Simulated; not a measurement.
# W, r2SCAN: a self-consistent calculation at fixed positions

Program: an electronic-structure code (development build), plane waves with its own PAW datasets. The cell is a known structure type with other elements put in, then strained and with its atoms displaced. It was generated, and needn't be a real material.

## Input

Lengths are in Å, energies in eV and positions fractional. Keys for the starting density, mixing and convergence are left out.

```yaml
crystal:
  lattice:
    - [-1.524357, 1.542424, 1.460397]
    - [1.540637, -1.615316, 1.549569]
    - [1.546227, 1.637186, -1.533289]
  atoms:
    - { symbol: W, position: [0.974962, 0.057444, 0.106862] }
kpoints:
  mp_grid: { grid: [8, 8, 8], shift: [0.0, 0.5, 0.5] }
magnetization:
  spin_polarized: false
scf:
  occupations: { method: fermi_dirac }
  lower_state_search: "off"
hamiltonian:
  pseudopotentials: { kind: paw }
  xc: r2scan
basis:
  ecutwfc: 500
```

## Result

- Free energy: -10397.1547 eV per cell, -10397.1547 eV per atom (its zero depends on the PAW datasets)
- Energy extrapolated to zero smearing: -10397.1476 eV per cell
- Valence electrons: 14
- k-points at the start of the run: 256
- Spin: not polarised

Electrons near each atom are the smooth valence density's integral over a sphere (radii in Å: W 1.40). The spheres may overlap, only waves up to 11 Å⁻¹ are summed, and the values aren't ionic charges.

| Atom | Electrons |
|---|---|
| W 1 | 12.93 |

Long-wave Fourier components of the smooth valence density, as its integral over the cell times exp(-iG·r), in electrons:

| h k l | d, Å | Re | Im |
|---|---|---|---|
| 0 1 -1 | 2.237 | 4.59 | 1.47 |
| 0 0 1 | 2.230 | 3.74 | -2.97 |
| 1 -1 0 | 2.198 | 4.03 | 2.30 |
| 0 1 0 | 2.166 | 4.23 | -1.60 |
| 1 0 -1 | 2.142 | 2.99 | 3.26 |
| 1 0 0 | 2.134 | 4.32 | 0.69 |
| 1 -1 1 | 1.588 | 2.13 | -0.33 |
| 1 -1 -1 | 1.543 | 0.73 | 1.82 |
| 1 1 -1 | 1.504 | 1.60 | 0.81 |
| 0 1 -2 | 1.303 | 0.59 | 0.89 |
| 1 -2 1 | 1.296 | 1.01 | 0.21 |
| 1 0 -2 | 1.271 | 0.06 | 0.90 |
| 1 -2 0 | 1.269 | 0.57 | 0.69 |
| 1 0 1 | 1.266 | 0.79 | -0.45 |

This state isn't known to be the ground state.
